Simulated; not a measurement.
# Sb3Ti2Cu, r2SCAN: a self-consistent calculation at fixed positions

Program: an electronic-structure code (development build), plane waves with its own PAW datasets. The cell is strained, with displaced atoms. It was generated, and needn't be a real material.

## Input

Lengths are in Å, energies in eV and positions fractional. Keys for the starting density, mixing and convergence are left out.

```yaml
crystal:
  lattice:
    - [4.008181, -0.002034, -0.001545]
    - [-0.002034, 4.013213, 0.007017]
    - [-0.003403, 0.01546, 8.845782]
  atoms:
    - { symbol: Sb, position: [0.966667, 0.543912, 0.399102] }
    - { symbol: Sb, position: [0.548703, 0.022839, 0.63523] }
    - { symbol: Ti, position: [0.024188, 0.520019, 0.694] }
    - { symbol: Ti, position: [0.463376, 0.009011, 0.257601] }
    - { symbol: Sb, position: [0.503584, 0.52533, 0.99129] }
    - { symbol: Cu, position: [0.015287, 0.003041, 0.981333] }
kpoints:
  mp_grid: { grid: [5, 5, 2], shift: [0.0, 0.0, 0.5] }
magnetization:
  spin_polarized: false
scf:
  occupations: { method: fermi_dirac }
  lower_state_search: "off"
hamiltonian:
  pseudopotentials: { kind: paw }
  xc: r2scan
basis:
  ecutwfc: 500
```

## Result

- Free energy: -31137.7624 eV per cell, -5189.6271 eV per atom (its zero depends on the PAW datasets)
- Energy extrapolated to zero smearing: -31137.6865 eV per cell
- Valence electrons: 88
- k-points at the start of the run: 25
- Spin: not polarised

Electrons near each atom are the smooth valence density's integral over a sphere (radii in Å: Sb 1.40, Ti 1.40, Cu 1.40). The spheres may overlap, only waves up to 11 Å⁻¹ are summed, and the values aren't ionic charges.

| Atom | Electrons |
|---|---|
| Sb 1 | 13.16 |
| Sb 2 | 13.16 |
| Ti 3 | 10.71 |
| Ti 4 | 10.43 |
| Sb 5 | 13.02 |
| Cu 6 | 18.25 |

Long-wave Fourier components of the smooth valence density, as its integral over the cell times exp(-iG·r), in electrons:

| h k l | d, Å | Re | Im |
|---|---|---|---|
| 0 0 1 | 8.846 | 7.31 | 4.43 |
| 0 0 2 | 4.423 | 13.4 | -0.43 |
| 0 1 0 | 4.013 | 5.73 | 3.47 |
| 1 0 0 | 4.008 | 5.75 | 0.91 |
| 0 1 1 | 3.659 | 10.6 | -1.44 |
| 1 0 -1 | 3.652 | 2.80 | -8.18 |
| 0 1 -1 | 3.650 | 7.98 | 0.83 |
| 1 0 1 | 3.650 | -0.41 | -0.86 |
| 0 1 2 | 2.977 | -2.90 | -7.31 |
| 1 0 -2 | 2.971 | 9.86 | -12.2 |
| 1 0 2 | 2.969 | 11.2 | 15.1 |
| 0 1 -2 | 2.967 | 3.17 | 10.7 |
| 0 0 3 | 2.949 | 39.6 | 6.61 |
| 1 -1 0 | 2.837 | -6.76 | -4.30 |

This state isn't known to be the ground state.
